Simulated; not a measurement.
# Mn2Rh2, PBE: a self-consistent calculation at fixed positions

Program: an electronic-structure code (development build), plane waves with its own PAW datasets. The cell matches entry 1538826 of the Crystallography Open Database, at 0.989 times its volume per atom.

## Input

Lengths are in Å, energies in eV and positions fractional. Keys for the starting density, mixing and convergence are left out.

```yaml
crystal:
  lattice:
    - [3.915435, 0.0, 0.0]
    - [0.0, 3.915435, 0.0]
    - [0.0, 0.0, 3.546806]
  atoms:
    - { symbol: Mn, position: [0.5, 0.5, 0.0] }
    - { symbol: Rh, position: [0.0, 0.5, 0.5] }
    - { symbol: Rh, position: [0.5, 0.0, 0.5] }
    - { symbol: Mn, position: [0.0, 0.0, 0.0] }
kpoints:
  mp_grid: { grid: [5, 5, 5], shift: [0.0, 0.0, 0.5] }
magnetization:
  spin_polarized: false
scf:
  occupations: { method: fermi_dirac }
  lower_state_search: "off"
hamiltonian:
  pseudopotentials: { kind: paw }
  xc: pbe
basis:
  ecutwfc: 420
```

## Result

- Free energy: -20602.9814 eV per cell, -5150.7454 eV per atom (its zero depends on the PAW datasets)
- Energy extrapolated to zero smearing: -20602.8523 eV per cell
- Valence electrons: 64
- k-points at the start of the run: 18
- Spin: not polarised

Electrons near each atom are the smooth valence density's integral over a sphere (radii in Å: Mn 1.40, Rh 1.40). The spheres may overlap, only waves up to 11 Å⁻¹ are summed, and the values aren't ionic charges.

| Atom | Electrons |
|---|---|
| Mn 1 | 14.64 |
| Rh 2 | 16.36 |
| Rh 3 | 16.36 |
| Mn 4 | 14.64 |

Long-wave Fourier components of the smooth valence density, as the integral over the cell of the density times exp(-iG·r), in electrons:

| h k l | d, Å | Re | Im |
|---|---|---|---|
| 0 0 1 | 3.547 | -1.32 | 0.00 |
| 1 1 0 | 2.769 | -0.18 | 0.00 |
| 1 -1 0 | 2.769 | -0.18 | 0.00 |
| 1 1 1 | 2.182 | 31.2 | 0.00 |
| 1 1 -1 | 2.182 | 31.2 | 0.00 |
| 1 -1 1 | 2.182 | 31.2 | 0.00 |
| 1 -1 -1 | 2.182 | 31.2 | 0.00 |
| 0 2 0 | 1.958 | 27.4 | 0.00 |
| 2 0 0 | 1.958 | 27.4 | 0.00 |
| 0 0 2 | 1.773 | 23.8 | 0.00 |
| 0 2 1 | 1.714 | 2.34 | 0.00 |
| 0 2 -1 | 1.714 | 2.34 | 0.00 |
| 2 0 1 | 1.714 | 2.34 | 0.00 |
| 2 0 -1 | 1.714 | 2.34 | 0.00 |

This state isn't known to be the ground state. Spin polarisation was switched off, and a magnetic state may lie much lower.
